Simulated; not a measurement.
# BaLaSi2O6, PBE with spin-orbit coupling: a self-consistent calculation at fixed positions

Program: an electronic-structure code (development build), plane waves with its own PAW datasets. The cell is a known structure type with other elements put in, at an estimated volume. It was generated, and needn't be a real material.

## Input

Lengths are in Å, energies in eV and positions fractional. Keys for the starting density, mixing and convergence are left out.

```yaml
crystal:
  lattice:
    - [2.780861, 4.816593, 0.0]
    - [-2.780861, 4.816593, 0.0]
    - [-2.780861, 1.605527, 6.050231]
  atoms:
    - { symbol: Ba, position: [0.0, 0.0, 0.0] }
    - { symbol: La, position: [0.5, 0.0, 0.5] }
    - { symbol: Si, position: [0.7658, 0.4684, 0.2974] }
    - { symbol: Si, position: [0.2342, 0.5316, 0.7026] }
    - { symbol: O, position: [0.0767, 0.2869, 0.2905] }
    - { symbol: O, position: [0.6364, 0.7862, 0.2905] }
    - { symbol: O, position: [0.5774, 0.3459, 0.2905] }
    - { symbol: O, position: [0.9233, 0.7131, 0.7095] }
    - { symbol: O, position: [0.3636, 0.2138, 0.7095] }
    - { symbol: O, position: [0.4226, 0.6541, 0.7095] }
kpoints:
  mp_grid: { grid: [4, 4, 3], shift: [0.0, 0.5, 0.0] }
magnetization:
  noncollinear: true
  spin_orbit: true
scf:
  occupations: { method: fermi_dirac }
hamiltonian:
  pseudopotentials: { kind: paw_fr }
  xc: pbe
basis:
  ecutwfc: 420
```

## Result

- Free energy: -16892.6956 eV per cell, -1689.2696 eV per atom (its zero depends on the PAW datasets)
- Energy extrapolated to zero smearing: -16892.6461 eV per cell
- Valence electrons: 65
- k-points at the start of the run: 24
- Spin: spinor wavefunctions, with every site's spin moment under 0.01 μB

Electrons near each atom are the smooth valence density's integral over a sphere (radii in Å: Ba 1.40, La 1.40, Si 1.40, O 0.95). The spheres may overlap, only waves up to 11 Å⁻¹ are summed, and the values aren't ionic charges.

| Atom | Electrons |
|---|---|
| Ba 1 | 7.27 |
| La 2 | 8.98 |
| Si 3 | 7.77 |
| Si 4 | 7.77 |
| O 5 | 5.93 |
| O 6 | 5.93 |
| O 7 | 5.93 |
| O 8 | 5.93 |
| O 9 | 5.93 |
| O 10 | 5.93 |

Long-wave Fourier components of the smooth valence density, as its integral over the cell times exp(-iG·r), in electrons:

| h k l | d, Å | Re | Im |
|---|---|---|---|
| 0 0 1 | 6.050 | -11.4 | 0.00 |
| 1 1 0 | 4.655 | -7.71 | 0.00 |
| 0 1 1 | 4.655 | -7.71 | 0.00 |
| 1 0 0 | 4.655 | -7.71 | 0.00 |
| 0 1 0 | 4.255 | 2.14 | 0.00 |
| 1 1 1 | 4.255 | 2.14 | 0.00 |
| 1 0 -1 | 4.255 | 2.14 | 0.00 |
| 0 1 2 | 3.303 | 19.7 | 0.00 |
| 1 1 -1 | 3.303 | 19.7 | 0.00 |
| 1 0 1 | 3.303 | 19.7 | 0.00 |
| 0 0 2 | 3.025 | -18.1 | 0.00 |
| 0 1 -1 | 2.899 | 8.48 | 0.00 |
| 1 1 2 | 2.899 | 8.48 | 0.00 |
| 1 0 -2 | 2.899 | 8.48 | 0.00 |

This state isn't known to be the ground state.
